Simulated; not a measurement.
# Be4Pd4, PBE: a self-consistent calculation at fixed positions

Program: an electronic-structure code (development build), plane waves with its own PAW datasets. The cell is strained, with displaced atoms. It was generated, and needn't be a real material.

## Input

Lengths are in Å, energies in eV and positions fractional. Keys for the starting density, mixing and convergence are left out.

```yaml
crystal:
  lattice:
    - [5.781706, 2.691969, -0.024887]
    - [0.003879, 5.376181, -0.111699]
    - [0.015481, -0.055849, 2.72808]
  atoms:
    - { symbol: Be, position: [0.97153, 0.062815, 0.092475] }
    - { symbol: Be, position: [0.02528, 0.559719, 0.033022] }
    - { symbol: Be, position: [0.501398, 0.337403, 0.996579] }
    - { symbol: Be, position: [0.538693, 0.690957, 0.952909] }
    - { symbol: Pd, position: [0.208573, 0.178847, 0.449304] }
    - { symbol: Pd, position: [0.25082, 0.57309, 0.456586] }
    - { symbol: Pd, position: [0.743794, 0.389392, 0.586431] }
    - { symbol: Pd, position: [0.730711, 0.913115, 0.583927] }
kpoints:
  mp_grid: { grid: [3, 4, 7], shift: [0.5, 0.0, 0.5] }
magnetization:
  spin_polarized: false
scf:
  occupations: { method: fermi_dirac }
  lower_state_search: "off"
hamiltonian:
  pseudopotentials: { kind: paw }
  xc: pbe
basis:
  ecutwfc: 420
```

## Result

- Free energy: -28261.2913 eV per cell, -3532.6614 eV per atom (its zero depends on the PAW datasets)
- Energy extrapolated to zero smearing: -28261.2588 eV per cell
- Valence electrons: 80
- k-points at the start of the run: 43
- Spin: not polarised

Electrons near each atom are the smooth valence density's integral over a sphere (radii in Å: Be 1.31, Pd 1.40). The spheres may overlap, only waves up to 11 Å⁻¹ are summed, and the values aren't ionic charges.

| Atom | Electrons |
|---|---|
| Be 1 | 2.61 |
| Be 2 | 3.35 |
| Be 3 | 3.36 |
| Be 4 | 3.06 |
| Pd 5 | 17.81 |
| Pd 6 | 18.20 |
| Pd 7 | 18.10 |
| Pd 8 | 17.60 |

Long-wave Fourier components of the smooth valence density, as its integral over the cell times exp(-iG·r), in electrons:

| h k l | d, Å | Re | Im |
|---|---|---|---|
| 1 0 0 | 5.779 | 1.46 | 0.78 |
| 1 1 0 | 4.875 | -2.97 | 4.56 |
| 0 1 0 | 4.869 | -6.86 | -8.70 |
| 2 1 0 | 3.134 | 0.75 | 1.77 |
| 1 -1 0 | 3.128 | 4.91 | 10.2 |
| 2 0 0 | 2.890 | -41.2 | -9.49 |
| 0 0 1 | 2.726 | -37.2 | 4.48 |
| 1 2 0 | 2.686 | -37.3 | 2.23 |
| 1 0 1 | 2.476 | -16.6 | -0.23 |
| 1 0 -1 | 2.455 | 14.4 | 3.63 |
| 2 2 0 | 2.438 | -7.49 | -1.92 |
| 0 2 0 | 2.434 | 6.09 | 2.49 |
| 0 1 -1 | 2.422 | 4.20 | 3.79 |
| 1 1 -1 | 2.413 | 2.22 | -4.02 |

This state isn't known to be the ground state.
